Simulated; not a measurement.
# Er2P2O8, LDA: a self-consistent calculation at fixed positions

Program: an electronic-structure code (development build), plane waves with its own PAW datasets. The cell matches entry 9001658 of the Crystallography Open Database, at 0.981 times its volume per atom.

## Input

Lengths are in Å, energies in eV and positions fractional. Keys for the starting density, mixing and convergence are left out.

```yaml
crystal:
  lattice:
    - [-3.40345474, 3.40345474, 2.97919037]
    - [3.40345474, -3.40345474, 2.97919037]
    - [3.40345474, 3.40345474, -2.97919037]
  atoms:
    - { symbol: Er, position: [0.875, 0.125, 0.75], spin: 3.0 }
    - { symbol: Er, position: [0.125, 0.875, 0.25], spin: 3.0 }
    - { symbol: P, position: [0.625, 0.375, 0.25] }
    - { symbol: P, position: [0.375, 0.625, 0.75] }
    - { symbol: O, position: [0.2903, 0.216, 0.0743] }
    - { symbol: O, position: [0.216, 0.6417, 0.9257] }
    - { symbol: O, position: [0.6417, 0.216, 0.4257] }
    - { symbol: O, position: [0.216, 0.2903, 0.5743] }
    - { symbol: O, position: [0.7097, 0.784, 0.9257] }
    - { symbol: O, position: [0.784, 0.7097, 0.4257] }
    - { symbol: O, position: [0.3583, 0.784, 0.5743] }
    - { symbol: O, position: [0.784, 0.3583, 0.0743] }
kpoints:
  mp_grid: { grid: [4, 4, 4], shift: [0.5, 0.5, 0.5] }
magnetization:
  spin_polarized: true
scf:
  occupations: { method: fermi_dirac }
  lower_state_search: "off"
hamiltonian:
  pseudopotentials: { kind: paw }
  xc: lda
basis:
  ecutwfc: 420
```

## Result

- Free energy: -29634.7433 eV per cell, -2469.5619 eV per atom (its zero depends on the PAW datasets)
- Energy extrapolated to zero smearing: -29634.3760 eV per cell
- Valence electrons: 102
- k-points at the start of the run: 11
- Spin: collinear
- Total spin moment of the cell: about 6.0 μB

Electrons near each atom are the smooth valence density's integral over a sphere (radii in Å: Er 1.40, P 1.39, O 0.95). The spheres may overlap, only waves up to 11 Å⁻¹ are summed, and the values aren't ionic charges. The spin moments are the program's own, from other spheres that don't overlap.

| Atom | Electrons | Spin moment, μB |
|---|---|---|
| Er 1 | 20.03 | 2.85 |
| Er 2 | 20.03 | 2.85 |
| P 3 | 10.10 | 0.00 |
| P 4 | 10.10 | 0.00 |
| O 5 | 5.92 | 0.02 |
| O 6 | 5.92 | 0.02 |
| O 7 | 5.92 | 0.02 |
| O 8 | 5.92 | 0.02 |
| O 9 | 5.92 | 0.02 |
| O 10 | 5.92 | 0.02 |
| O 11 | 5.92 | 0.02 |
| O 12 | 5.92 | 0.02 |

Long-wave Fourier components of the smooth valence density, as its integral over the cell times exp(-iG·r), in electrons:

| h k l | d, Å | Re | Im |
|---|---|---|---|
| 0 1 0 | 4.483 | 16.0 | 0.00 |
| 0 1 -1 | 4.483 | -16.0 | 0.00 |
| 1 0 0 | 4.483 | 16.0 | 0.00 |
| 1 0 -1 | 4.483 | 16.0 | 0.00 |
| 1 -1 1 | 3.404 | -42.7 | 0.00 |
| 1 -1 -1 | 3.404 | 42.7 | 0.00 |
| 0 1 1 | 2.711 | 7.86 | 0.00 |
| 0 1 -2 | 2.711 | -7.86 | 0.00 |
| 1 0 1 | 2.711 | -7.86 | 0.00 |
| 1 0 -2 | 2.711 | -7.86 | 0.00 |
| 1 -2 0 | 2.711 | -7.86 | 0.00 |
| 1 -2 1 | 2.711 | -7.86 | 0.00 |
| 2 -1 0 | 2.711 | -7.86 | 0.00 |
| 2 -1 -1 | 2.711 | 7.86 | 0.00 |

This state isn't known to be the ground state. An open f shell has many self-consistent states, and a run often ends in a higher one.
